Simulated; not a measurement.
# S8Y4K2Cu2, r2SCAN: a self-consistent calculation at fixed positions

Program: an electronic-structure code (development build), plane waves with its own PAW datasets. The cell is disordered. It was generated, and needn't be a real material.

## Input

Lengths are in Å, energies in eV and positions fractional. Keys for the starting density, mixing and convergence are left out.

```yaml
crystal:
  lattice:
    - [8.314602, 0.068427, 0.859367]
    - [0.883233, 8.005069, 0.51026]
    - [-0.693354, -0.730615, 6.060138]
  atoms:
    - { symbol: S, position: [0.837151, 0.339999, 0.941292] }
    - { symbol: S, position: [0.270576, 0.192506, 0.32749] }
    - { symbol: S, position: [0.107719, 0.54952, 0.320147] }
    - { symbol: S, position: [0.196496, 0.995665, 0.591587] }
    - { symbol: "Y", position: [0.682869, 0.059935, 0.101125] }
    - { symbol: "Y", position: [0.871958, 0.338187, 0.46127] }
    - { symbol: "Y", position: [0.547126, 0.871766, 0.549663] }
    - { symbol: "Y", position: [0.379029, 0.262081, 0.781118] }
    - { symbol: S, position: [0.246768, 0.695239, 0.603204] }
    - { symbol: S, position: [0.851448, 0.753646, 0.812045] }
    - { symbol: K, position: [0.318301, 0.868377, 0.040591] }
    - { symbol: K, position: [0.472799, 0.477888, 0.285929] }
    - { symbol: S, position: [0.843332, 0.025584, 0.669951] }
    - { symbol: S, position: [0.010541, 0.9997, 0.287614] }
    - { symbol: Cu, position: [0.105808, 0.553527, 0.901013] }
    - { symbol: Cu, position: [0.600075, 0.549804, 0.812039] }
kpoints:
  mp_grid: { grid: [2, 3, 3], shift: [0.5, 0.5, 0.0] }
magnetization:
  spin_polarized: false
scf:
  occupations: { method: fermi_dirac }
  lower_state_search: "off"
hamiltonian:
  pseudopotentials: { kind: paw }
  xc: r2scan
basis:
  ecutwfc: 500
```

## Result

- Free energy: -39035.8047 eV per cell, -2439.7378 eV per atom (its zero depends on the PAW datasets)
- Energy extrapolated to zero smearing: -39035.6187 eV per cell
- Valence electrons: 148
- k-points at the start of the run: 9
- Spin: not polarised

Electrons near each atom are the smooth valence density's integral over a sphere (radii in Å: S 1.32, Y 1.40, K 1.40, Cu 1.40). The spheres may overlap, only waves up to 11 Å⁻¹ are summed, and the values aren't ionic charges.

| Atom | Electrons |
|---|---|
| S 1 | 5.18 |
| S 2 | 5.18 |
| S 3 | 5.18 |
| S 4 | 5.27 |
| Y 5 | 8.73 |
| Y 6 | 8.63 |
| Y 7 | 8.76 |
| Y 8 | 8.69 |
| S 9 | 5.20 |
| S 10 | 5.14 |
| K 11 | 7.89 |
| K 12 | 7.93 |
| S 13 | 5.20 |
| S 14 | 5.23 |
| Cu 15 | 18.16 |
| Cu 16 | 18.22 |

Long-wave Fourier components of the smooth valence density, as the integral over the cell of the density times exp(-iG·r), in electrons:

| h k l | d, Å | Re | Im |
|---|---|---|---|
| 1 0 0 | 8.295 | -5.32 | -3.47 |
| 0 1 0 | 7.990 | -18.9 | 3.96 |
| 1 1 0 | 6.145 | 4.95 | 0.93 |
| 0 0 1 | 6.129 | 9.19 | 24.1 |
| 1 -1 0 | 5.431 | -8.65 | 5.23 |
| 0 1 -1 | 5.029 | -2.93 | 23.9 |
| 1 0 -1 | 4.938 | 6.73 | 5.98 |
| 1 0 1 | 4.921 | -4.30 | -5.81 |
| 0 1 1 | 4.713 | -27.4 | -12.9 |
| 1 1 -1 | 4.462 | -5.20 | 18.8 |
| 1 1 1 | 4.226 | 0.14 | 9.17 |
| 1 -1 1 | 4.155 | -2.83 | 3.00 |
| 2 0 0 | 4.148 | 1.72 | -14.6 |
| 0 2 0 | 3.995 | 29.4 | -7.11 |

This state isn't known to be the ground state.
